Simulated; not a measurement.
# CrRb2F5, PBE: a self-consistent calculation at fixed positions

Program: an electronic-structure code (development build), plane waves with its own PAW datasets. The cell is a crystal's, with a point defect. It was generated, and needn't be a real material.

## Input

Lengths are in Å, energies in eV and positions fractional. Keys for the starting density, mixing and convergence are left out.

```yaml
crystal:
  lattice:
    - [0.060374, 4.226341, 4.363986]
    - [4.397235, 0.002563, 4.421798]
    - [4.363946, 4.250865, 0.035851]
  atoms:
    - { symbol: Cr, position: [0.976871, 0.018046, 0.010969] }
    - { symbol: Rb, position: [0.243912, 0.243394, 0.266477] }
    - { symbol: Rb, position: [0.763657, 0.772526, 0.721023] }
    - { symbol: F, position: [0.807443, 0.183236, 0.193537] }
    - { symbol: F, position: [0.225469, 0.78045, 0.162038] }
    - { symbol: F, position: [0.199244, 0.785013, 0.819248] }
    - { symbol: F, position: [0.791068, 0.211686, 0.805855] }
    - { symbol: F, position: [0.804644, 0.804791, 0.183964] }
kpoints:
  mp_grid: { grid: [4, 4, 4], shift: [0.0, 0.5, 0.5] }
magnetization:
  spin_polarized: false
scf:
  occupations: { method: fermi_dirac }
  lower_state_search: "off"
hamiltonian:
  pseudopotentials: { kind: paw }
  xc: pbe
basis:
  ecutwfc: 420
```

## Result

- Free energy: -13956.1547 eV per cell, -1744.5193 eV per atom (its zero depends on the PAW datasets)
- Energy extrapolated to zero smearing: -13955.9854 eV per cell
- Valence electrons: 67
- k-points at the start of the run: 32
- Spin: not polarised

Electrons near each atom are the smooth valence density's integral over a sphere (radii in Å: Cr 1.40, Rb 1.40, F 0.96). The spheres may overlap, only waves up to 11 Å⁻¹ are summed, and the values aren't ionic charges.

| Atom | Electrons |
|---|---|
| Cr 1 | 17.73 |
| Rb 2 | 7.45 |
| Rb 3 | 7.44 |
| F 4 | 6.99 |
| F 5 | 6.78 |
| F 6 | 6.75 |
| F 7 | 6.83 |
| F 8 | 6.79 |

Long-wave Fourier components of the smooth valence density, as the integral over the cell of the density times exp(-iG·r), in electrons:

| h k l | d, Å | Re | Im |
|---|---|---|---|
| 1 1 1 | 5.025 | 23.6 | 6.62 |
| 0 1 0 | 5.021 | 21.8 | 5.48 |
| 0 0 1 | 4.972 | 23.0 | -6.33 |
| 1 0 0 | 4.934 | 21.4 | 7.35 |
| 1 1 0 | 4.374 | 19.8 | 5.84 |
| 0 1 1 | 4.350 | 8.08 | -0.35 |
| 1 0 1 | 4.237 | 8.20 | -0.15 |
| 1 2 1 | 3.118 | 15.9 | 0.94 |
| 1 0 -1 | 3.052 | 15.8 | 3.44 |
| 0 1 -1 | 3.051 | 15.9 | 4.85 |
| 1 1 2 | 3.045 | 8.37 | -1.29 |
| 2 1 1 | 3.035 | 15.4 | 3.70 |
| 1 -1 0 | 3.026 | 4.26 | 4.37 |
| 1 2 0 | 2.646 | 7.64 | -2.61 |

This state isn't known to be the ground state. Spin polarisation was switched off, and a magnetic state may lie much lower.
